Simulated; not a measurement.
# CaF6Ti, PBE with spin-orbit coupling: a self-consistent calculation at fixed positions

Program: an electronic-structure code (development build), plane waves with its own PAW datasets. The cell is strained, with displaced atoms. It was generated, and needn't be a real material.

## Input

Lengths are in Å, energies in eV and positions fractional. Keys for the starting density, mixing and convergence are left out.

```yaml
crystal:
  lattice:
    - [2.791149, 1.675214, 4.666751]
    - [-2.948773, 1.776819, 4.727353]
    - [-2.781969, -4.980949, -0.021426]
  atoms:
    - { symbol: Ca, position: [0.027998, 0.489131, 0.514165] }
    - { symbol: F, position: [0.469693, 0.724346, 0.23784] }
    - { symbol: F, position: [0.925577, 0.23777, 0.69781] }
    - { symbol: F, position: [0.970591, 0.232174, 0.252115] }
    - { symbol: F, position: [0.542771, 0.270054, 0.761253] }
    - { symbol: F, position: [0.052323, 0.766871, 0.753223] }
    - { symbol: F, position: [0.058966, 0.754804, 0.292948] }
    - { symbol: Ti, position: [0.005732, 0.00792, 0.006092], spin: 1, spin_axis: [-0.48762, -0.87305, -0.00376] }
kpoints:
  mp_grid: { grid: [5, 4, 4], shift: [0.0, 0.5, 0.5] }
magnetization:
  noncollinear: true
  spin_orbit: true
scf:
  occupations: { method: cold, width: 0.0144 }
hamiltonian:
  pseudopotentials: { kind: paw_fr }
  xc: pbe
basis:
  ecutwfc: 420
```

## Result

- Free energy: -9177.6190 eV per cell, -1147.2024 eV per atom (its zero depends on the PAW datasets)
- Energy extrapolated to zero smearing: -9177.6190 eV per cell
- Valence electrons: 64
- k-points at the start of the run: 80
- Spin: spinor wavefunctions, with every site's spin moment under 0.01 μB

Electrons near each atom are the smooth valence density's integral over a sphere (radii in Å: Ca 1.40, F 0.96, Ti 1.40). The spheres may overlap, only waves up to 11 Å⁻¹ are summed, and the values aren't ionic charges.

| Atom | Electrons |
|---|---|
| Ca 1 | 8.83 |
| F 2 | 6.71 |
| F 3 | 6.70 |
| F 4 | 6.72 |
| F 5 | 6.74 |
| F 6 | 6.71 |
| F 7 | 6.70 |
| Ti 8 | 11.60 |

Long-wave Fourier components of the smooth valence density, as its integral over the cell times exp(-iG·r), in electrons:

| h k l | d, Å | Re | Im |
|---|---|---|---|
| 0 1 0 | 4.803 | 1.88 | -0.90 |
| 0 0 1 | 4.704 | -1.19 | 0.21 |
| 1 1 0 | 4.678 | 16.9 | 0.07 |
| 1 0 -1 | 4.623 | 1.94 | 0.77 |
| 1 1 -1 | 4.127 | 26.7 | -1.97 |
| 1 0 0 | 4.050 | 26.4 | -1.35 |
| 0 1 1 | 4.038 | 26.6 | 0.15 |
| 0 1 -1 | 2.939 | 1.77 | 0.91 |
| 1 2 0 | 2.922 | 2.86 | -1.46 |
| 1 -1 -1 | 2.868 | 1.54 | 0.72 |
| 1 0 -2 | 2.851 | 1.90 | 0.32 |
| 1 1 1 | 2.851 | 0.18 | -0.10 |
| 2 1 -1 | 2.844 | 2.73 | -2.93 |
| 1 2 -1 | 2.521 | -0.71 | -1.21 |

This state isn't known to be the ground state.
